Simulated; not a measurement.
# BiBa2Sb2, a composed functional: a self-consistent calculation at fixed positions

Program: an electronic-structure code (development build), plane waves with its own PAW datasets. The cell is strained, with displaced atoms. It was generated, and needn't be a real material.

## Input

Lengths are in Å, energies in eV and positions fractional. Keys for the starting density, mixing and convergence are left out.

```yaml
crystal:
  lattice:
    - [-2.500772, 3.94953, 5.088404]
    - [4.862993, 0.02603, -0.087426]
    - [2.542439, 3.854347, -4.994277]
  atoms:
    - { symbol: Bi, position: [0.994693, 0.019122, 0.005564] }
    - { symbol: Ba, position: [0.702185, 0.23514, 0.275747] }
    - { symbol: Ba, position: [0.285035, 0.809744, 0.715247] }
    - { symbol: Sb, position: [0.67221, 0.484988, 0.723867] }
    - { symbol: Sb, position: [0.292285, 0.505689, 0.284918] }
kpoints:
  mp_grid: { grid: [3, 4, 3], shift: [0.0, 0.5, 0.5] }
magnetization:
  spin_polarized: false
scf:
  occupations: { method: fermi_dirac }
  lower_state_search: "off"
hamiltonian:
  pseudopotentials: { kind: paw }
  xc: { exchange: r2scan, correlation: pbesol }
basis:
  ecutwfc: 500
```

## Result

- Free energy: -37396.8080 eV per cell, -7479.3616 eV per atom (its zero depends on the PAW datasets)
- Energy extrapolated to zero smearing: -37396.7611 eV per cell
- Valence electrons: 65
- k-points at the start of the run: 18
- Spin: not polarised

Electrons near each atom are the smooth valence density's integral over a sphere (radii in Å: Bi 1.40, Ba 1.40, Sb 1.40). The spheres may overlap, only waves up to 11 Å⁻¹ are summed, and the values aren't ionic charges.

| Atom | Electrons |
|---|---|
| Bi 1 | 12.78 |
| Ba 2 | 7.35 |
| Ba 3 | 7.36 |
| Sb 4 | 13.12 |
| Sb 5 | 13.11 |

Long-wave Fourier components of the smooth valence density, as its integral over the cell times exp(-iG·r), in electrons:

| h k l | d, Å | Re | Im |
|---|---|---|---|
| 1 0 0 | 6.223 | -0.73 | -0.80 |
| 0 0 1 | 6.077 | 4.89 | -0.36 |
| 1 0 -1 | 4.994 | 23.7 | 3.97 |
| 1 -1 -1 | 4.434 | -9.66 | -0.10 |
| 0 1 0 | 4.309 | -9.50 | -2.32 |
| 0 1 1 | 4.146 | 5.48 | -0.40 |
| 1 -1 0 | 4.104 | 6.78 | 0.24 |
| 1 0 1 | 3.901 | 1.81 | -0.87 |
| 2 -1 -1 | 3.241 | 23.9 | 5.17 |
| 1 -1 -2 | 3.219 | 16.6 | 2.91 |
| 1 1 0 | 3.163 | 22.6 | -0.24 |
| 2 0 0 | 3.111 | -11.2 | -2.93 |
| 0 1 -1 | 3.106 | 16.9 | -1.65 |
| 2 0 -1 | 3.090 | 3.30 | -1.31 |

This state isn't known to be the ground state.
